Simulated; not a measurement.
# Ag4Hg2S4, PBE: a self-consistent calculation at fixed positions

Program: an electronic-structure code (development build), plane waves with its own PAW datasets. The cell is strained, with displaced atoms. It was generated, and needn't be a real material.

## Input

Lengths are in Å, energies in eV and positions fractional. Keys for the starting density, mixing and convergence are left out.

```yaml
crystal:
  lattice:
    - [4.094072, 0.024554, -0.025366]
    - [0.04866, 7.917239, -0.088552]
    - [-2.003048, -0.081352, 6.291036]
  atoms:
    - { symbol: Ag, position: [0.653883, 0.123804, 0.41421] }
    - { symbol: Ag, position: [0.387542, 0.642674, 0.08657] }
    - { symbol: Ag, position: [0.380967, 0.844053, 0.575971] }
    - { symbol: Ag, position: [0.618793, 0.379362, 0.904879] }
    - { symbol: Hg, position: [0.018065, 0.985014, 0.996051] }
    - { symbol: Hg, position: [0.00302, 0.509408, 0.474441] }
    - { symbol: S, position: [0.200847, 0.368917, 0.265454] }
    - { symbol: S, position: [0.819421, 0.876971, 0.244281] }
    - { symbol: S, position: [0.808197, 0.640743, 0.774968] }
    - { symbol: S, position: [0.17175, 0.139155, 0.724205] }
kpoints:
  mp_grid: { grid: [5, 3, 3], shift: [0.0, 0.5, 0.5] }
magnetization:
  spin_polarized: false
scf:
  occupations: { method: fermi_dirac }
  lower_state_search: "off"
hamiltonian:
  pseudopotentials: { kind: paw }
  xc: pbe
basis:
  ecutwfc: 420
```

## Result

- Free energy: -61596.6653 eV per cell, -6159.6665 eV per atom (its zero depends on the PAW datasets)
- Energy extrapolated to zero smearing: -61596.6649 eV per cell
- Valence electrons: 140
- k-points at the start of the run: 23
- Spin: not polarised

Electrons near each atom are the smooth valence density's integral over a sphere (radii in Å: Ag 1.40, Hg 1.40, S 1.32). The spheres may overlap, only waves up to 11 Å⁻¹ are summed, and the values aren't ionic charges.

| Atom | Electrons |
|---|---|
| Ag 1 | 18.08 |
| Ag 2 | 18.02 |
| Ag 3 | 18.01 |
| Ag 4 | 17.99 |
| Hg 5 | 18.72 |
| Hg 6 | 18.82 |
| S 7 | 5.58 |
| S 8 | 5.50 |
| S 9 | 5.34 |
| S 10 | 5.31 |

Long-wave Fourier components of the smooth valence density, as its integral over the cell times exp(-iG·r), in electrons:

| h k l | d, Å | Re | Im |
|---|---|---|---|
| 0 1 0 | 7.915 | -1.26 | 6.60 |
| 0 0 1 | 6.277 | -1.20 | -2.60 |
| 0 1 -1 | 4.972 | -4.70 | 1.77 |
| 0 1 1 | 4.866 | -3.22 | 1.29 |
| 0 2 0 | 3.958 | 20.2 | 0.40 |
| 1 0 0 | 3.893 | -5.81 | 0.57 |
| 1 0 -1 | 3.891 | -1.67 | 1.34 |
| 1 1 -1 | 3.518 | 26.3 | -5.59 |
| 1 1 0 | 3.500 | 23.9 | -1.29 |
| 1 -1 0 | 3.487 | -17.5 | 2.95 |
| 1 -1 -1 | 3.467 | 28.7 | -11.7 |
| 0 2 -1 | 3.382 | 17.9 | 7.69 |
| 0 2 1 | 3.315 | -12.9 | 0.99 |
| 0 0 2 | 3.139 | 38.7 | 6.45 |

This state isn't known to be the ground state.
